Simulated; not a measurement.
# Bi4Pt6Pd4, PBE: a self-consistent calculation at fixed positions

Program: an electronic-structure code (development build), plane waves with its own PAW datasets. The cell is a known structure type with other elements put in, then strained and with its atoms displaced. It was generated, and needn't be a real material.

## Input

Lengths are in Å, energies in eV and positions fractional. Keys for the starting density, mixing and convergence are left out.

```yaml
crystal:
  lattice:
    - [-3.994244, 3.978812, 3.992086]
    - [4.000363, -3.9941, 4.013494]
    - [3.978298, 3.978154, -4.007375]
  atoms:
    - { symbol: Bi, position: [0.483838, 0.010543, 0.478801] }
    - { symbol: Bi, position: [0.99816, 0.002656, 0.996313] }
    - { symbol: Bi, position: [0.000826, 0.476895, 0.509476] }
    - { symbol: Bi, position: [0.468044, 0.501907, 0.001972] }
    - { symbol: Pt, position: [0.242646, 0.528938, 0.294378] }
    - { symbol: Pt, position: [0.768152, 0.964296, 0.216449] }
    - { symbol: Pt, position: [0.272741, 0.233344, 0.527706] }
    - { symbol: Pt, position: [0.210044, 0.774275, 0.978312] }
    - { symbol: Pt, position: [0.534628, 0.266544, 0.234664] }
    - { symbol: Pt, position: [0.938863, 0.199986, 0.737957] }
    - { symbol: Pd, position: [0.962403, 0.520142, 0.998476] }
    - { symbol: Pd, position: [0.995823, 0.939162, 0.50539] }
    - { symbol: Pd, position: [0.5613, 0.564346, 0.555216] }
    - { symbol: Pd, position: [0.515267, 0.007952, 0.933819] }
kpoints:
  mp_grid: { grid: [3, 3, 3], shift: [0.5, 0.5, 0.5] }
magnetization:
  spin_polarized: false
scf:
  occupations: { method: fermi_dirac }
  lower_state_search: "off"
hamiltonian:
  pseudopotentials: { kind: paw }
  xc: pbe
basis:
  ecutwfc: 420
```

## Result

- Free energy: -152599.4606 eV per cell, -10899.9615 eV per atom (its zero depends on the PAW datasets)
- Energy extrapolated to zero smearing: -152599.2981 eV per cell
- Valence electrons: 240
- k-points at the start of the run: 14
- Spin: not polarised

Electrons near each atom are the smooth valence density's integral over a sphere (radii in Å: Bi 1.40, Pt 1.40, Pd 1.40). The spheres may overlap, only waves up to 11 Å⁻¹ are summed, and the values aren't ionic charges.

| Atom | Electrons |
|---|---|
| Bi 1 | 13.08 |
| Bi 2 | 13.10 |
| Bi 3 | 13.01 |
| Bi 4 | 12.93 |
| Pt 5 | 17.61 |
| Pt 6 | 17.64 |
| Pt 7 | 17.63 |
| Pt 8 | 17.81 |
| Pt 9 | 17.60 |
| Pt 10 | 17.67 |
| Pd 11 | 18.34 |
| Pd 12 | 18.28 |
| Pd 13 | 17.90 |
| Pd 14 | 18.00 |

Long-wave Fourier components of the smooth valence density, as its integral over the cell times exp(-iG·r), in electrons:

| h k l | d, Å | Re | Im |
|---|---|---|---|
| 0 1 0 | 5.655 | 7.33 | -13.3 |
| 0 1 -1 | 5.654 | 1.35 | 15.2 |
| 1 0 -1 | 5.647 | 3.11 | -13.5 |
| 1 -1 0 | 5.645 | -0.33 | 12.5 |
| 1 0 0 | 5.633 | 4.39 | -13.2 |
| 0 0 1 | 5.623 | -0.90 | -13.5 |
| 1 1 -1 | 4.003 | -34.0 | 7.13 |
| 1 -1 -1 | 3.989 | -34.6 | -2.36 |
| 1 -1 1 | 3.978 | -36.2 | -2.37 |
| 0 2 -1 | 3.271 | -7.44 | 17.4 |
| 1 -2 0 | 3.266 | 5.70 | 9.18 |
| 1 1 -2 | 3.263 | -5.99 | -12.8 |
| 1 -2 1 | 3.263 | -11.8 | -14.7 |
| 2 0 -1 | 3.259 | 10.4 | -21.0 |

This state isn't known to be the ground state.
